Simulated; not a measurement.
# S6PdTa2, r2SCAN with spin-orbit coupling: a self-consistent calculation at fixed positions

Program: an electronic-structure code (development build), plane waves with its own PAW datasets. The cell matches entry 4344384 of the Crystallography Open Database, at 1.016 times its volume per atom.

## Input

Lengths are in Å, energies in eV and positions fractional. Keys for the starting density, mixing and convergence are left out.

```yaml
crystal:
  lattice:
    - [0.0, 3.288905, 0.0]
    - [5.923949, -1.644452, 0.0]
    - [-1.580745, 1.644452, -9.032577]
  atoms:
    - { symbol: S, position: [0.01129, 0.78154, 0.75896] }
    - { symbol: S, position: [0.98871, 0.21846, 0.24104] }
    - { symbol: Pd, position: [0.0, 0.0, 0.0] }
    - { symbol: S, position: [0.78096, 0.68914, 0.12722] }
    - { symbol: S, position: [0.21904, 0.31086, 0.87278] }
    - { symbol: Ta, position: [0.31514, 0.92395, 0.29367] }
    - { symbol: Ta, position: [0.68486, 0.07605, 0.70633] }
    - { symbol: S, position: [0.34127, 0.22245, 0.53991] }
    - { symbol: S, position: [0.65873, 0.77755, 0.46009] }
kpoints:
  mp_grid: { grid: [6, 3, 2], shift: [0.0, 0.0, 0.0] }
magnetization:
  noncollinear: true
  spin_orbit: true
scf:
  occupations: { method: fermi_dirac, width: 0.0495 }
hamiltonian:
  pseudopotentials: { kind: paw_fr }
  xc: r2scan
basis:
  ecutwfc: 500
```

## Result

- Free energy: -32261.1117 eV per cell, -3584.5680 eV per atom (its zero depends on the PAW datasets)
- Energy extrapolated to zero smearing: -32261.1046 eV per cell
- Valence electrons: 80
- k-points at the start of the run: 20
- Spin: spinor wavefunctions, with every site's spin moment under 0.01 μB

Electrons near each atom are the smooth valence density's integral over a sphere (radii in Å: S 1.32, Pd 1.40, Ta 1.40). The spheres may overlap, only waves up to 11 Å⁻¹ are summed, and the values aren't ionic charges.

| Atom | Electrons |
|---|---|
| S 1 | 5.43 |
| S 2 | 5.43 |
| Pd 3 | 17.51 |
| S 4 | 5.45 |
| S 5 | 5.45 |
| Ta 6 | 11.20 |
| Ta 7 | 11.20 |
| S 8 | 5.44 |
| S 9 | 5.44 |

Long-wave Fourier components of the smooth valence density, as its integral over the cell times exp(-iG·r), in electrons:

| h k l | d, Å | Re | Im |
|---|---|---|---|
| 0 0 1 | 9.033 | 8.23 | 0.00 |
| 0 1 0 | 5.835 | 34.3 | 0.00 |
| 0 1 -1 | 5.339 | -1.51 | 0.00 |
| 0 1 1 | 4.556 | 14.3 | 0.00 |
| 0 0 2 | 4.516 | -2.25 | 0.00 |
| 0 1 -2 | 3.913 | 2.31 | 0.00 |
| 0 1 2 | 3.306 | -0.12 | 0.00 |
| 1 0 0 | 3.143 | 10.2 | 0.00 |
| 1 -1 1 | 3.143 | 10.2 | 0.00 |
| 1 0 1 | 3.094 | 10.9 | 0.00 |
| 1 -1 0 | 3.094 | 10.9 | 0.00 |
| 0 0 3 | 3.011 | 12.6 | 0.00 |
| 0 2 -1 | 2.928 | 5.09 | 0.00 |
| 0 2 0 | 2.918 | 5.86 | 0.00 |

This state isn't known to be the ground state.
